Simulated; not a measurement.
# Hf2Si2Se2, r2SCAN: a self-consistent calculation at fixed positions

Program: an electronic-structure code (development build), plane waves with its own PAW datasets. The cell is strained, with displaced atoms. It was generated, and needn't be a real material.

## Input

Lengths are in Å, energies in eV and positions fractional. Keys for the starting density, mixing and convergence are left out.

```yaml
crystal:
  lattice:
    - [3.545122, 0.006579, 0.007441]
    - [0.006579, 3.520039, -0.008566]
    - [0.017056, -0.019634, 8.125602]
  atoms:
    - { symbol: Hf, position: [0.997352, 0.546986, 0.253023] }
    - { symbol: Hf, position: [0.463148, 0.013049, 0.757795] }
    - { symbol: Si, position: [0.954892, 0.991279, 0.005446] }
    - { symbol: Si, position: [0.484987, 0.527789, 0.0062] }
    - { symbol: Se, position: [0.975985, 0.530033, 0.62614] }
    - { symbol: Se, position: [0.535471, 0.976673, 0.383784] }
kpoints:
  mp_grid: { grid: [5, 5, 3], shift: [0.0, 0.0, 0.5] }
magnetization:
  spin_polarized: false
scf:
  occupations: { method: fermi_dirac }
  lower_state_search: "off"
hamiltonian:
  pseudopotentials: { kind: paw }
  xc: r2scan
basis:
  ecutwfc: 500
```

## Result

- Free energy: -43706.1109 eV per cell, -7284.3518 eV per atom (its zero depends on the PAW datasets)
- Energy extrapolated to zero smearing: -43706.0896 eV per cell
- Valence electrons: 92
- k-points at the start of the run: 38
- Spin: not polarised

Electrons near each atom are the smooth valence density's integral over a sphere (radii in Å: Hf 1.40, Si 1.40, Se 1.40). The spheres may overlap, only waves up to 11 Å⁻¹ are summed, and the values aren't ionic charges.

| Atom | Electrons |
|---|---|
| Hf 1 | 24.24 |
| Hf 2 | 24.16 |
| Si 3 | 3.87 |
| Si 4 | 3.87 |
| Se 5 | 15.33 |
| Se 6 | 15.37 |

Long-wave Fourier components of the smooth valence density, as its integral over the cell times exp(-iG·r), in electrons:

| h k l | d, Å | Re | Im |
|---|---|---|---|
| 0 0 1 | 8.126 | -14.2 | 0.40 |
| 0 0 2 | 4.063 | -35.5 | 2.40 |
| 1 0 0 | 3.545 | 0.62 | 0.69 |
| 0 1 0 | 3.520 | 0.87 | 8.44 |
| 1 0 1 | 3.254 | 4.10 | -23.6 |
| 1 0 -1 | 3.244 | -5.89 | 17.4 |
| 0 1 -1 | 3.236 | -5.74 | -22.7 |
| 0 1 1 | 3.224 | 7.12 | 17.4 |
| 0 0 3 | 2.708 | 13.1 | -1.24 |
| 1 0 2 | 2.677 | -2.13 | -17.0 |
| 0 1 -2 | 2.667 | 0.28 | -24.0 |
| 1 0 -2 | 2.666 | -1.40 | 24.5 |
| 0 1 2 | 2.654 | 1.08 | 17.8 |
| 1 1 0 | 2.502 | -47.6 | 3.16 |

This state isn't known to be the ground state.
